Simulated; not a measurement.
# ReO2Cu, r2SCAN: a self-consistent calculation at fixed positions

Program: an electronic-structure code (development build), plane waves with its own PAW datasets. The cell is a known structure type with other elements put in, at an estimated volume. It was generated, and needn't be a real material.

## Input

Lengths are in Å, energies in eV and positions fractional. Keys for the starting density, mixing and convergence are left out.

```yaml
crystal:
  lattice:
    - [3.058904, 0.0, 0.0]
    - [-1.529452, 2.64909024, 0.0]
    - [0.0, -1.76605681, 5.38527644]
  atoms:
    - { symbol: Re, position: [0.5, 0.0, 0.5] }
    - { symbol: O, position: [0.1061, 0.2122, 0.3183] }
    - { symbol: O, position: [0.8939, 0.7878, 0.6817] }
    - { symbol: Cu, position: [0.0, 0.0, 0.0] }
kpoints:
  mp_grid: { grid: [7, 7, 4], shift: [0.0, 0.5, 0.5] }
magnetization:
  spin_polarized: false
scf:
  occupations: { method: cold, width: 0.0174 }
  lower_state_search: "off"
hamiltonian:
  pseudopotentials: { kind: paw }
  xc: r2scan
basis:
  ecutwfc: 500
```

## Result

- Free energy: -18645.3546 eV per cell, -4661.3386 eV per atom (its zero depends on the PAW datasets)
- Energy extrapolated to zero smearing: -18645.3545 eV per cell
- Valence electrons: 46
- k-points at the start of the run: 56
- Spin: not polarised

Electrons near each atom are the smooth valence density's integral over a sphere (radii in Å: Re 1.40, O 0.95, Cu 1.40). The spheres may overlap, only waves up to 11 Å⁻¹ are summed, and the values aren't ionic charges.

| Atom | Electrons |
|---|---|
| Re 1 | 14.32 |
| O 2 | 5.98 |
| O 3 | 5.98 |
| Cu 4 | 19.78 |

Long-wave Fourier components of the smooth valence density, as its integral over the cell times exp(-iG·r), in electrons:

| h k l | d, Å | Re | Im |
|---|---|---|---|
| 0 0 1 | 5.385 | 0.62 | 0.00 |
| 0 0 2 | 2.693 | 15.7 | 0.00 |
| 0 1 -1 | 2.614 | 12.8 | 0.00 |
| 1 0 0 | 2.614 | 12.8 | 0.00 |
| 1 -1 0 | 2.614 | 12.8 | 0.00 |
| 0 1 0 | 2.517 | 21.9 | 0.00 |
| 1 0 -1 | 2.517 | 21.9 | 0.00 |
| 1 -1 1 | 2.517 | 21.9 | 0.00 |
| 0 1 -2 | 2.215 | 11.7 | 0.00 |
| 1 0 1 | 2.215 | 11.7 | 0.00 |
| 1 -1 -1 | 2.215 | 11.7 | 0.00 |
| 0 1 1 | 2.049 | 0.68 | 0.00 |
| 1 0 -2 | 2.049 | 0.68 | 0.00 |
| 1 -1 2 | 2.049 | 0.68 | 0.00 |

This state isn't known to be the ground state.
